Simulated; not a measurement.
# KO8AuS2, a composed functional: a self-consistent calculation at fixed positions

Program: an electronic-structure code (development build), plane waves with its own PAW datasets. The cell is a known structure type with other elements put in, at an estimated volume, with no exact symmetry. It was generated, and needn't be a real material.

## Input

Lengths are in Å, energies in eV and positions fractional. Keys for the starting density, mixing and convergence are left out.

```yaml
crystal:
  lattice:
    - [0.03505306, 5.16828875, 0.08023815]
    - [5.11091534, -2.54797244, -0.11224639]
    - [3.21965818, -0.07952933, -6.50354539]
  atoms:
    - { symbol: K, position: [0.513026, 0.992457, 0.500891] }
    - { symbol: O, position: [0.675226, 0.359511, 0.073688] }
    - { symbol: O, position: [0.327796, 0.641742, 0.924398] }
    - { symbol: Au, position: [0.002381, 0.994628, 0.01308] }
    - { symbol: O, position: [0.368323, 0.237803, 0.785059] }
    - { symbol: O, position: [0.133608, 0.758352, 0.202862] }
    - { symbol: O, position: [0.625412, 0.757799, 0.213254] }
    - { symbol: O, position: [0.851342, 0.230757, 0.799102] }
    - { symbol: S, position: [0.702371, 0.427358, 0.835138] }
    - { symbol: S, position: [0.299398, 0.60351, 0.159309] }
    - { symbol: O, position: [0.865919, 0.718539, 0.672063] }
    - { symbol: O, position: [0.169221, 0.291589, 0.33624] }
kpoints:
  mp_grid: { grid: [4, 4, 3], shift: [0.5, 0.0, 0.0] }
magnetization:
  spin_polarized: false
scf:
  occupations: { method: fermi_dirac, width: 0.1194 }
  lower_state_search: "off"
hamiltonian:
  pseudopotentials: { kind: paw }
  xc: { exchange: { rpw86: 0.84, slater: 0.16 }, correlation: pbe }
basis:
  ecutwfc: 420
```

## Result

- Free energy: -21054.8958 eV per cell, -1754.5747 eV per atom (its zero depends on the PAW datasets)
- Energy extrapolated to zero smearing: -21054.8951 eV per cell
- Valence electrons: 88
- k-points at the start of the run: 24
- Spin: not polarised

Electrons near each atom are the smooth valence density's integral over a sphere (radii in Å: K 1.40, O 0.95, Au 1.40, S 1.32). The spheres may overlap, only waves up to 11 Å⁻¹ are summed, and the values aren't ionic charges.

| Atom | Electrons |
|---|---|
| K 1 | 7.80 |
| O 2 | 5.69 |
| O 3 | 5.66 |
| Au 4 | 18.33 |
| O 5 | 5.65 |
| O 6 | 5.90 |
| O 7 | 5.76 |
| O 8 | 5.70 |
| S 9 | 8.11 |
| S 10 | 8.06 |
| O 11 | 5.91 |
| O 12 | 5.77 |

Long-wave Fourier components of the smooth valence density, as its integral over the cell times exp(-iG·r), in electrons:

| h k l | d, Å | Re | Im |
|---|---|---|---|
| 0 0 1 | 6.455 | 24.4 | -1.02 |
| 0 1 1 | 4.937 | 11.7 | -0.06 |
| 0 1 0 | 4.563 | 7.65 | 1.47 |
| 1 0 0 | 4.548 | 6.58 | -0.13 |
| 1 -1 0 | 4.445 | 8.77 | -0.54 |
| 1 -1 -1 | 4.181 | 3.42 | -0.13 |
| 1 0 1 | 4.126 | 3.58 | -0.66 |
| 0 1 2 | 3.492 | 30.9 | -2.39 |
| 1 0 -1 | 3.411 | 18.7 | 0.48 |
| 1 -1 1 | 3.297 | 17.0 | -2.36 |
| 0 0 2 | 3.228 | 0.06 | -1.80 |
| 0 1 -1 | 3.115 | -7.72 | 1.14 |
| 1 -1 -2 | 2.991 | 10.8 | 1.86 |
| 1 0 2 | 2.922 | 10.2 | -2.26 |

This state isn't known to be the ground state.
